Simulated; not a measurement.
# La2O6Fe2, r2SCAN: a self-consistent calculation at fixed positions

Program: an electronic-structure code (development build), plane waves with its own PAW datasets. The cell is a known structure type with other elements put in, then strained and with its atoms displaced. It was generated, and needn't be a real material.

## Input

Lengths are in Å, energies in eV and positions fractional. Keys for the starting density, mixing and convergence are left out.

```yaml
crystal:
  lattice:
    - [2.662341, 1.487508, 4.42973]
    - [-2.668187, 1.502659, 4.427928]
    - [0.010199, -3.166552, 4.492054]
  atoms:
    - { symbol: La, position: [0.251081, 0.254323, 0.24509] }
    - { symbol: La, position: [0.747639, 0.752668, 0.747262] }
    - { symbol: O, position: [0.697974, 0.801929, 0.246769] }
    - { symbol: O, position: [0.245064, 0.707679, 0.793869] }
    - { symbol: O, position: [0.790496, 0.255239, 0.702681] }
    - { symbol: O, position: [0.289879, 0.213588, 0.754356] }
    - { symbol: O, position: [0.750591, 0.295931, 0.19985] }
    - { symbol: O, position: [0.206129, 0.74039, 0.304107] }
    - { symbol: Fe, position: [0.002836, 0.004278, 0.997177] }
    - { symbol: Fe, position: [0.497367, 0.496602, 0.499486] }
kpoints:
  mp_grid: { grid: [4, 4, 4], shift: [0.5, 0.5, 0.5] }
magnetization:
  spin_polarized: false
scf:
  occupations: { method: fermi_dirac, width: 0.0245 }
  lower_state_search: "off"
hamiltonian:
  pseudopotentials: { kind: paw }
  xc: r2scan
basis:
  ecutwfc: 500
```

## Result

- Free energy: -24921.9812 eV per cell, -2492.1981 eV per atom (its zero depends on the PAW datasets)
- Energy extrapolated to zero smearing: -24921.9643 eV per cell
- Valence electrons: 90
- k-points at the start of the run: 32
- Spin: not polarised

Electrons near each atom are the smooth valence density's integral over a sphere (radii in Å: La 1.40, O 0.95, Fe 1.40). The spheres may overlap, only waves up to 11 Å⁻¹ are summed, and the values aren't ionic charges.

| Atom | Electrons |
|---|---|
| La 1 | 8.20 |
| La 2 | 8.19 |
| O 3 | 5.77 |
| O 4 | 5.77 |
| O 5 | 5.76 |
| O 6 | 5.80 |
| O 7 | 5.78 |
| O 8 | 5.78 |
| Fe 9 | 16.86 |
| Fe 10 | 17.03 |

Long-wave Fourier components of the smooth valence density, as the integral over the cell of the density times exp(-iG·r), in electrons:

| h k l | d, Å | Re | Im |
|---|---|---|---|
| 1 1 1 | 4.449 | -0.31 | -0.88 |
| 0 0 1 | 4.437 | 0.11 | 0.32 |
| 0 1 0 | 4.363 | -0.57 | -0.74 |
| 1 0 0 | 4.345 | -0.18 | -0.53 |
| 1 0 1 | 3.834 | 23.4 | 0.70 |
| 0 1 1 | 3.819 | 23.5 | -0.50 |
| 1 1 0 | 3.774 | 23.3 | 0.48 |
| 1 1 2 | 2.748 | 20.6 | 0.24 |
| 1 2 1 | 2.691 | 19.9 | 0.56 |
| 0 1 -1 | 2.691 | 18.9 | -0.72 |
| 2 1 1 | 2.688 | 20.0 | 0.20 |
| 1 0 -1 | 2.678 | 18.6 | -0.44 |
| 1 -1 0 | 2.665 | 18.3 | 0.64 |
| 2 1 2 | 2.327 | -0.08 | -0.80 |

This state isn't known to be the ground state. Spin polarisation was switched off, and a magnetic state may lie much lower.
